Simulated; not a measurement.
# Tl2S4In2, a composed functional: a self-consistent calculation at fixed positions

Program: an electronic-structure code (development build), plane waves with its own PAW datasets. The cell is a known structure type with other elements put in, at an estimated volume, with no exact symmetry. It was generated, and needn't be a real material.

## Input

Lengths are in Å, energies in eV and positions fractional. Keys for the starting density, mixing and convergence are left out.

```yaml
crystal:
  lattice:
    - [3.90546879, -0.00204668, 0.00080087]
    - [-1.95450704, 3.3838201, 0.00176455]
    - [0.00313474, 0.00978139, 15.27192719]
  atoms:
    - { symbol: Tl, position: [0.325197, 0.675479, 0.506007] }
    - { symbol: S, position: [0.942412, 0.963404, 0.334162] }
    - { symbol: S, position: [0.96327, 0.96226, 0.668288] }
    - { symbol: S, position: [0.300534, 0.653834, 0.167133] }
    - { symbol: S, position: [0.321188, 0.673369, 0.831563] }
    - { symbol: Tl, position: [0.031145, 0.996284, 0.004132] }
    - { symbol: In, position: [0.70748, 0.352206, 0.255525] }
    - { symbol: In, position: [0.681056, 0.374459, 0.739209] }
kpoints:
  mp_grid: { grid: [5, 5, 2], shift: [0.5, 0.0, 0.5] }
magnetization:
  spin_polarized: false
scf:
  occupations: { method: fermi_dirac }
  lower_state_search: "off"
hamiltonian:
  pseudopotentials: { kind: paw }
  xc: { exchange: { pbe: 0.81, slater: 0.19 }, correlation: lda }
basis:
  ecutwfc: 420
```

## Result

- Free energy: -37803.8652 eV per cell, -4725.4832 eV per atom (its zero depends on the PAW datasets)
- Energy extrapolated to zero smearing: -37803.8638 eV per cell
- Valence electrons: 76
- k-points at the start of the run: 25
- Spin: not polarised

Electrons near each atom are the smooth valence density's integral over a sphere (radii in Å: Tl 1.40, S 1.32, In 1.40). The spheres may overlap, only waves up to 11 Å⁻¹ are summed, and the values aren't ionic charges.

| Atom | Electrons |
|---|---|
| Tl 1 | 11.15 |
| S 2 | 5.43 |
| S 3 | 5.50 |
| S 4 | 5.37 |
| S 5 | 5.32 |
| Tl 6 | 11.13 |
| In 7 | 11.57 |
| In 8 | 11.59 |

Long-wave Fourier components of the smooth valence density, as the integral over the cell of the density times exp(-iG·r), in electrons:

| h k l | d, Å | Re | Im |
|---|---|---|---|
| 0 0 1 | 15.272 | -1.31 | 0.19 |
| 0 0 2 | 7.636 | -11.1 | -2.15 |
| 0 0 3 | 5.091 | 3.11 | 0.19 |
| 0 0 4 | 3.818 | 27.1 | -0.97 |
| 1 -1 0 | 3.384 | -2.36 | -4.07 |
| 0 1 0 | 3.383 | -3.50 | 1.72 |
| 1 0 0 | 3.381 | 2.24 | 2.91 |
| 1 -1 -1 | 3.304 | 5.97 | -6.62 |
| 0 1 1 | 3.304 | 5.67 | -4.97 |
| 1 -1 1 | 3.304 | 8.51 | -2.92 |
| 0 1 -1 | 3.302 | 8.11 | -3.22 |
| 1 0 1 | 3.302 | 7.97 | -1.07 |
| 1 0 -1 | 3.300 | 6.20 | 2.48 |
| 0 1 2 | 3.094 | 12.7 | 15.6 |

This state isn't known to be the ground state.
